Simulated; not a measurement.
# Th2Br8, PBE: a self-consistent calculation at fixed positions

Program: an electronic-structure code (development build), plane waves with its own PAW datasets. The cell is disordered. It was generated, and needn't be a real material.

## Input

Lengths are in Å, energies in eV and positions fractional. Keys for the starting density, mixing and convergence are left out.

```yaml
crystal:
  lattice:
    - [8.025558, -3.345648, -1.129696]
    - [0.813399, 5.547265, 1.026602]
    - [-0.234601, -2.871412, 6.888975]
  atoms:
    - { symbol: Th, position: [0.596791, 0.081239, 0.195521] }
    - { symbol: Th, position: [0.146668, 0.729467, 0.964361] }
    - { symbol: Br, position: [0.385807, 0.301769, 0.872529] }
    - { symbol: Br, position: [0.95978, 0.098942, 0.752754] }
    - { symbol: Br, position: [0.489865, 0.747929, 0.697304] }
    - { symbol: Br, position: [0.727277, 0.566438, 0.954081] }
    - { symbol: Br, position: [0.228428, 0.898972, 0.530699] }
    - { symbol: Br, position: [0.941057, 0.948211, 0.345462] }
    - { symbol: Br, position: [0.358608, 0.51049, 0.297276] }
    - { symbol: Br, position: [0.777204, 0.585399, 0.56486] }
kpoints:
  mp_grid: { grid: [2, 4, 3], shift: [0.5, 0.5, 0.5] }
magnetization:
  spin_polarized: false
scf:
  occupations: { method: fermi_dirac }
  lower_state_search: "off"
hamiltonian:
  pseudopotentials: { kind: paw }
  xc: pbe
basis:
  ecutwfc: 420
```

## Result

- Free energy: -48735.7986 eV per cell, -4873.5799 eV per atom (its zero depends on the PAW datasets)
- Energy extrapolated to zero smearing: -48735.6355 eV per cell
- Valence electrons: 80
- k-points at the start of the run: 12
- Spin: not polarised

Electrons near each atom are the smooth valence density's integral over a sphere (radii in Å: Th 1.40, Br 1.40). The spheres may overlap, only waves up to 11 Å⁻¹ are summed, and the values aren't ionic charges.

| Atom | Electrons |
|---|---|
| Th 1 | 8.26 |
| Th 2 | 8.25 |
| Br 3 | 5.99 |
| Br 4 | 5.98 |
| Br 5 | 5.96 |
| Br 6 | 5.98 |
| Br 7 | 5.96 |
| Br 8 | 5.97 |
| Br 9 | 5.97 |
| Br 10 | 5.98 |

Long-wave Fourier components of the smooth valence density, as its integral over the cell times exp(-iG·r), in electrons:

| h k l | d, Å | Re | Im |
|---|---|---|---|
| 1 0 0 | 8.442 | -4.11 | -1.60 |
| 0 0 1 | 7.283 | 3.63 | 4.00 |
| 1 0 -1 | 5.687 | -5.04 | -5.22 |
| 0 1 0 | 5.362 | 2.86 | 11.1 |
| 1 0 1 | 5.356 | -0.67 | 2.25 |
| 1 -1 0 | 5.208 | 4.09 | -5.86 |
| 0 1 -1 | 4.860 | -1.61 | 0.93 |
| 1 -1 1 | 4.643 | -2.81 | 1.95 |
| 2 0 0 | 4.221 | -1.05 | 2.17 |
| 1 1 0 | 4.057 | 9.62 | 2.70 |
| 0 1 1 | 3.924 | -7.14 | -6.57 |
| 1 -1 -1 | 3.921 | -6.42 | -6.83 |
| 1 1 -1 | 3.882 | -16.7 | 9.05 |
| 2 -1 0 | 3.863 | 5.66 | 0.14 |

This state isn't known to be the ground state.
